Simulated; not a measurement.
# Al2C2Mg, a composed functional: a self-consistent calculation at fixed positions

Program: an electronic-structure code (development build), plane waves with its own PAW datasets. The cell matches entry 4030910 of the Crystallography Open Database, at 0.985 times its volume per atom.

## Input

Lengths are in Å, energies in eV and positions fractional. Keys for the starting density, mixing and convergence are left out.

```yaml
crystal:
  lattice:
    - [3.359486, 0.0, 0.0]
    - [-1.679743, 2.909402, 0.0]
    - [0.0, 0.0, 5.786831]
  atoms:
    - { symbol: Al, position: [0.33333, 0.66667, 0.3773] }
    - { symbol: Al, position: [0.66667, 0.33333, 0.6227] }
    - { symbol: C, position: [0.33333, 0.66667, 0.7346] }
    - { symbol: C, position: [0.66667, 0.33333, 0.2654] }
    - { symbol: Mg, position: [0.0, 0.0, 0.0] }
kpoints:
  mp_grid: { grid: [4, 4, 2], shift: [0, 0, 0] }
magnetization:
  spin_polarized: false
scf:
  occupations: { method: cold, width: 0.1278 }
hamiltonian:
  pseudopotentials: { kind: paw }
  xc: { preset: r2scan0, exx: 0.167 }
basis:
  ecutwfc: 500
```

## Result

The hybrid ran on the mesh above. Its free energy and density were then corrected to a 6×6×3 mesh, by adding the change that an r2SCAN run showed between the two meshes.

- Free energy: -3510.4825 eV per cell, -702.0965 eV per atom (its zero depends on the PAW datasets)
- Valence electrons: 24
- k-points at the start of the run: 8
- Spin: not polarised

Electrons near each atom are the smooth valence density's integral over a sphere (radii in Å: Al 1.40, C 1.06, Mg 1.40). The spheres may overlap, only waves up to 11 Å⁻¹ are summed, and the values aren't ionic charges.

| Atom | Electrons |
|---|---|
| Al 1 | 3.14 |
| Al 2 | 3.14 |
| C 3 | 3.97 |
| C 4 | 3.97 |
| Mg 5 | 9.04 |

Long-wave Fourier components of the smooth valence density, as its integral over the cell times exp(-iG·r), in electrons:

| h k l | d, Å | Re | Im |
|---|---|---|---|
| 0 0 1 | 5.787 | 5.36 | 0.00 |
| 0 1 0 | 2.909 | 4.06 | 0.00 |
| 1 0 0 | 2.909 | 4.06 | 0.00 |
| 1 -1 0 | 2.909 | 4.06 | 0.00 |
| 0 0 2 | 2.893 | 2.21 | 0.00 |
| 0 1 1 | 2.599 | 3.68 | 0.00 |
| 0 1 -1 | 2.599 | 10.4 | 0.00 |
| 1 0 1 | 2.599 | 10.4 | 0.00 |
| 1 0 -1 | 2.599 | 3.68 | 0.00 |
| 1 -1 1 | 2.599 | 3.68 | 0.00 |
| 1 -1 -1 | 2.599 | 10.4 | 0.00 |
| 0 1 2 | 2.052 | 7.65 | 0.00 |
| 0 1 -2 | 2.052 | 6.44 | 0.00 |
| 1 0 2 | 2.052 | 6.44 | 0.00 |

This state isn't known to be the ground state.
